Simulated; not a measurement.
# InTlS2, PBE: a self-consistent calculation at fixed positions

Program: an electronic-structure code (development build), plane waves with its own PAW datasets. The cell is strained, with displaced atoms. It was generated, and needn't be a real material.

## Input

Lengths are in Å, energies in eV and positions fractional. Keys for the starting density, mixing and convergence are left out.

```yaml
crystal:
  lattice:
    - [0.012424, -1.973307, 3.302122]
    - [0.959873, -1.718582, -3.290134]
    - [7.699826, -0.068496, -0.011901]
  atoms:
    - { symbol: In, position: [0.560032, 0.045528, 0.490179] }
    - { symbol: Tl, position: [0.952233, 0.943964, 0.040409] }
    - { symbol: S, position: [0.710786, 0.45323, 0.733216] }
    - { symbol: S, position: [0.213714, 0.400369, 0.326939] }
kpoints:
  mp_grid: { grid: [6, 6, 3], shift: [0.0, 0.0, 0.5] }
magnetization:
  spin_polarized: false
scf:
  occupations: { method: fermi_dirac, width: 0.1195 }
  lower_state_search: "off"
hamiltonian:
  pseudopotentials: { kind: paw }
  xc: pbe
basis:
  ecutwfc: 420
```

## Result

- Free energy: -18847.4012 eV per cell, -4711.8503 eV per atom (its zero depends on the PAW datasets)
- Energy extrapolated to zero smearing: -18847.3979 eV per cell
- Valence electrons: 38
- k-points at the start of the run: 56
- Spin: not polarised

Electrons near each atom are the smooth valence density's integral over a sphere (radii in Å: In 1.40, Tl 1.40, S 1.32). The spheres may overlap, only waves up to 11 Å⁻¹ are summed, and the values aren't ionic charges.

| Atom | Electrons |
|---|---|
| In 1 | 11.49 |
| Tl 2 | 11.20 |
| S 3 | 5.21 |
| S 4 | 5.47 |

Long-wave Fourier components of the smooth valence density, as the integral over the cell of the density times exp(-iG·r), in electrons:

| h k l | d, Å | Re | Im |
|---|---|---|---|
| 0 0 1 | 7.345 | -3.47 | -2.90 |
| 0 0 2 | 3.672 | 10.4 | -0.87 |
| 1 -1 0 | 3.295 | 0.59 | 0.12 |
| 0 1 1 | 3.277 | 0.43 | 2.76 |
| 1 0 0 | 3.274 | -0.30 | 5.14 |
| 1 -1 -1 | 3.190 | 9.18 | 0.47 |
| 1 0 1 | 3.190 | 9.29 | -2.40 |
| 0 1 0 | 3.155 | 9.27 | -2.22 |
| 0 1 2 | 2.854 | 18.0 | -1.82 |
| 1 -1 1 | 2.851 | 17.4 | -3.95 |
| 1 0 -1 | 2.824 | 16.1 | 2.28 |
| 1 0 2 | 2.669 | 1.74 | 0.15 |
| 1 -1 -2 | 2.658 | 0.52 | 4.34 |
| 0 1 -1 | 2.627 | 0.07 | 6.78 |

This state isn't known to be the ground state.
